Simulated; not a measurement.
# Si3Re4La2, PBE: a self-consistent calculation at fixed positions

Program: an electronic-structure code (development build), plane waves with its own PAW datasets. The cell is a crystal's, with a point defect. It was generated, and needn't be a real material.

## Input

Lengths are in Å, energies in eV and positions fractional. Keys for the starting density, mixing and convergence are left out.

```yaml
crystal:
  lattice:
    - [0.034092, 4.112616, -0.007416]
    - [4.224373, 0.034837, -0.00093]
    - [2.131541, 2.092546, -10.584171]
  atoms:
    - { symbol: Si, position: [0.398229, 0.634786, 0.716783] }
    - { symbol: Re, position: [0.956027, 0.718812, 0.576322] }
    - { symbol: Re, position: [0.044446, 0.294952, 0.425404] }
    - { symbol: Re, position: [0.457964, 0.205791, 0.573627] }
    - { symbol: Re, position: [0.539457, 0.788065, 0.425916] }
    - { symbol: La, position: [0.173601, 0.905626, 0.171061] }
    - { symbol: La, position: [0.832839, 0.090756, 0.832864] }
    - { symbol: Si, position: [0.713059, 0.475751, 0.064349] }
    - { symbol: Si, position: [0.286186, 0.535816, 0.932885] }
kpoints:
  mp_grid: { grid: [5, 4, 2], shift: [0.0, 0.5, 0.5] }
magnetization:
  spin_polarized: false
scf:
  occupations: { method: fermi_dirac }
  lower_state_search: "off"
hamiltonian:
  pseudopotentials: { kind: paw }
  xc: pbe
basis:
  ecutwfc: 420
```

## Result

- Free energy: -57881.2227 eV per cell, -6431.2470 eV per atom (its zero depends on the PAW datasets)
- Energy extrapolated to zero smearing: -57881.1075 eV per cell
- Valence electrons: 94
- k-points at the start of the run: 20
- Spin: not polarised

Electrons near each atom are the smooth valence density's integral over a sphere (radii in Å: Si 1.40, Re 1.40, La 1.40). The spheres may overlap, only waves up to 11 Å⁻¹ are summed, and the values aren't ionic charges.

| Atom | Electrons |
|---|---|
| Si 1 | 3.83 |
| Re 2 | 13.90 |
| Re 3 | 13.71 |
| Re 4 | 13.90 |
| Re 5 | 13.74 |
| La 6 | 8.23 |
| La 7 | 8.29 |
| Si 8 | 3.30 |
| Si 9 | 3.55 |

Long-wave Fourier components of the smooth valence density, as its integral over the cell times exp(-iG·r), in electrons:

| h k l | d, Å | Re | Im |
|---|---|---|---|
| 0 0 1 | 10.580 | -35.1 | 3.60 |
| 0 0 2 | 5.290 | 22.0 | -0.94 |
| 0 1 1 | 4.143 | 5.15 | -1.18 |
| 0 1 0 | 4.142 | 5.36 | 2.11 |
| 1 0 1 | 4.039 | -4.21 | -0.67 |
| 1 0 0 | 4.034 | 3.07 | -1.41 |
| 0 1 2 | 3.624 | -0.22 | -1.61 |
| 0 1 -1 | 3.623 | -2.17 | 0.20 |
| 1 0 2 | 3.558 | -7.60 | 1.51 |
| 1 0 -1 | 3.547 | 8.01 | 1.38 |
| 0 0 3 | 3.527 | -14.6 | -0.94 |
| 0 1 3 | 2.990 | -7.85 | 2.48 |
| 0 1 -2 | 2.989 | -7.91 | -0.43 |
| 1 1 1 | 2.971 | 1.71 | 0.91 |

This state isn't known to be the ground state.
